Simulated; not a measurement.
# Ga2Rb2Se4, revPBE: a self-consistent calculation at fixed positions

Program: an electronic-structure code (development build), plane waves with its own PAW datasets. The cell is a known structure type with other elements put in, at an estimated volume. It was generated, and needn't be a real material.

## Input

Lengths are in Å, energies in eV and positions fractional. Keys for the starting density, mixing and convergence are left out.

```yaml
crystal:
  lattice:
    - [3.828761, 6.29725, 0.0]
    - [3.828761, -6.29725, 0.0]
    - [2.378564, 0.0, -5.603537]
  atoms:
    - { symbol: Ga, position: [0.9967, 0.0033, 0.75] }
    - { symbol: Ga, position: [0.0033, 0.9967, 0.25] }
    - { symbol: Rb, position: [0.3547, 0.6453, 0.75] }
    - { symbol: Rb, position: [0.6453, 0.3547, 0.25] }
    - { symbol: Se, position: [0.28, 0.08, 0.908] }
    - { symbol: Se, position: [0.92, 0.72, 0.592] }
    - { symbol: Se, position: [0.72, 0.92, 0.092] }
    - { symbol: Se, position: [0.08, 0.28, 0.408] }
kpoints:
  mp_grid: { grid: [3, 3, 3], shift: [0.0, 0.0, 0.0] }
magnetization:
  spin_polarized: false
scf:
  occupations: { method: fermi_dirac, width: 0.071 }
  lower_state_search: "off"
hamiltonian:
  pseudopotentials: { kind: paw }
  xc: revpbe
basis:
  ecutwfc: 420
```

## Result

- Free energy: -36019.2690 eV per cell, -4502.4086 eV per atom (its zero depends on the PAW datasets)
- Energy extrapolated to zero smearing: -36019.2690 eV per cell
- Valence electrons: 108
- k-points at the start of the run: 10
- Spin: not polarised

Electrons near each atom are the smooth valence density's integral over a sphere (radii in Å: Ga 1.40, Rb 1.40, Se 1.40). The spheres may overlap, only waves up to 11 Å⁻¹ are summed, and the values aren't ionic charges.

| Atom | Electrons |
|---|---|
| Ga 1 | 12.40 |
| Ga 2 | 12.40 |
| Rb 3 | 7.47 |
| Rb 4 | 7.47 |
| Se 5 | 15.15 |
| Se 6 | 15.15 |
| Se 7 | 15.15 |
| Se 8 | 15.15 |

Long-wave Fourier components of the smooth valence density, as its integral over the cell times exp(-iG·r), in electrons:

| h k l | d, Å | Re | Im |
|---|---|---|---|
| 1 -1 0 | 6.297 | 37.8 | 0.00 |
| 0 1 0 | 6.151 | 34.5 | 0.00 |
| 1 0 0 | 6.151 | 34.5 | 0.00 |
| 0 1 1 | 5.097 | 7.46 | 0.00 |
| 1 0 1 | 5.097 | -7.46 | 0.00 |
| 1 -1 1 | 4.186 | 15.2 | 0.00 |
| 1 -1 -1 | 4.186 | -15.2 | 0.00 |
| 1 -2 0 | 3.607 | 22.5 | 0.00 |
| 2 -1 0 | 3.607 | 22.5 | 0.00 |
| 0 1 -1 | 3.579 | 35.9 | 0.00 |
| 1 0 -1 | 3.579 | -35.9 | 0.00 |
| 1 1 0 | 3.524 | -0.91 | 0.00 |
| 1 -2 -1 | 3.353 | 20.8 | 0.00 |
| 2 -1 1 | 3.353 | -20.8 | 0.00 |

This state isn't known to be the ground state.
